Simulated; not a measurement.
# Tl4Pb2Hf2S8, PBEsol: a self-consistent calculation at fixed positions

Program: an electronic-structure code (development build), plane waves with its own PAW datasets. The cell is strained, with displaced atoms. It was generated, and needn't be a real material.

## Input

Lengths are in Å, energies in eV and positions fractional. Keys for the starting density, mixing and convergence are left out.

```yaml
crystal:
  lattice:
    - [0.001954, 7.990237, 0.006026]
    - [7.522312, -3.993281, 0.004896]
    - [2.146975, -0.004114, -6.153749]
  atoms:
    - { symbol: Tl, position: [0.642306, 0.510865, 0.794229] }
    - { symbol: Tl, position: [0.125627, 0.472547, 0.759875] }
    - { symbol: Tl, position: [0.395187, 0.527056, 0.237774] }
    - { symbol: Tl, position: [0.918282, 0.480398, 0.246759] }
    - { symbol: Pb, position: [0.627576, 0.98179, 0.742938] }
    - { symbol: Pb, position: [0.382477, 0.034345, 0.26081] }
    - { symbol: Hf, position: [0.135891, 0.017867, 0.753482] }
    - { symbol: Hf, position: [0.913308, 0.987705, 0.224859] }
    - { symbol: S, position: [0.226842, 0.232145, 0.014667] }
    - { symbol: S, position: [0.003837, 0.807195, 0.470517] }
    - { symbol: S, position: [0.839344, 0.827483, 0.976519] }
    - { symbol: S, position: [0.945084, 0.139313, 0.525916] }
    - { symbol: S, position: [0.425932, 0.200897, 0.575766] }
    - { symbol: S, position: [0.24956, 0.789571, 0.007681] }
    - { symbol: S, position: [0.555472, 0.772604, 0.449959] }
    - { symbol: S, position: [0.761034, 0.210689, 0.018509] }
kpoints:
  mp_grid: { grid: [3, 3, 3], shift: [0.5, 0.5, 0.0] }
magnetization:
  spin_polarized: false
scf:
  occupations: { method: fermi_dirac, width: 0.0951 }
  lower_state_search: "off"
hamiltonian:
  pseudopotentials: { kind: paw }
  xc: pbesol
basis:
  ecutwfc: 420
```

## Result

- Free energy: -106978.3107 eV per cell, -6686.1444 eV per atom (its zero depends on the PAW datasets)
- Energy extrapolated to zero smearing: -106978.3090 eV per cell
- Valence electrons: 180
- k-points at the start of the run: 14
- Spin: not polarised

Electrons near each atom are the smooth valence density's integral over a sphere (radii in Å: Tl 1.40, Pb 1.40, Hf 1.40, S 1.32). The spheres may overlap, only waves up to 11 Å⁻¹ are summed, and the values aren't ionic charges.

| Atom | Electrons |
|---|---|
| Tl 1 | 11.20 |
| Tl 2 | 11.24 |
| Tl 3 | 11.24 |
| Tl 4 | 11.24 |
| Pb 5 | 12.04 |
| Pb 6 | 11.98 |
| Hf 7 | 24.33 |
| Hf 8 | 24.32 |
| S 9 | 5.47 |
| S 10 | 5.50 |
| S 11 | 5.64 |
| S 12 | 5.52 |
| S 13 | 5.57 |
| S 14 | 5.30 |
| S 15 | 5.29 |
| S 16 | 5.29 |

Long-wave Fourier components of the smooth valence density, as its integral over the cell times exp(-iG·r), in electrons:

| h k l | d, Å | Re | Im |
|---|---|---|---|
| 0 1 0 | 7.106 | 39.5 | -2.14 |
| 1 0 0 | 6.968 | 24.7 | -5.26 |
| 1 -1 0 | 6.962 | 28.3 | -0.56 |
| 0 0 1 | 6.156 | 8.34 | -0.05 |
| 0 1 1 | 5.663 | 2.56 | 0.19 |
| 1 -1 -1 | 5.035 | -10.2 | -0.52 |
| 1 0 1 | 5.029 | 16.5 | -2.77 |
| 1 0 -1 | 4.286 | -7.16 | 4.93 |
| 1 -1 1 | 4.280 | 13.3 | 0.83 |
| 1 1 0 | 4.077 | 13.2 | -3.82 |
| 1 -2 0 | 4.073 | 28.6 | -11.5 |
| 0 1 -1 | 4.042 | -7.42 | -2.21 |
| 2 -1 0 | 3.995 | 1.91 | -1.88 |
| 1 -2 -1 | 3.950 | -2.02 | 10.2 |

This state isn't known to be the ground state.
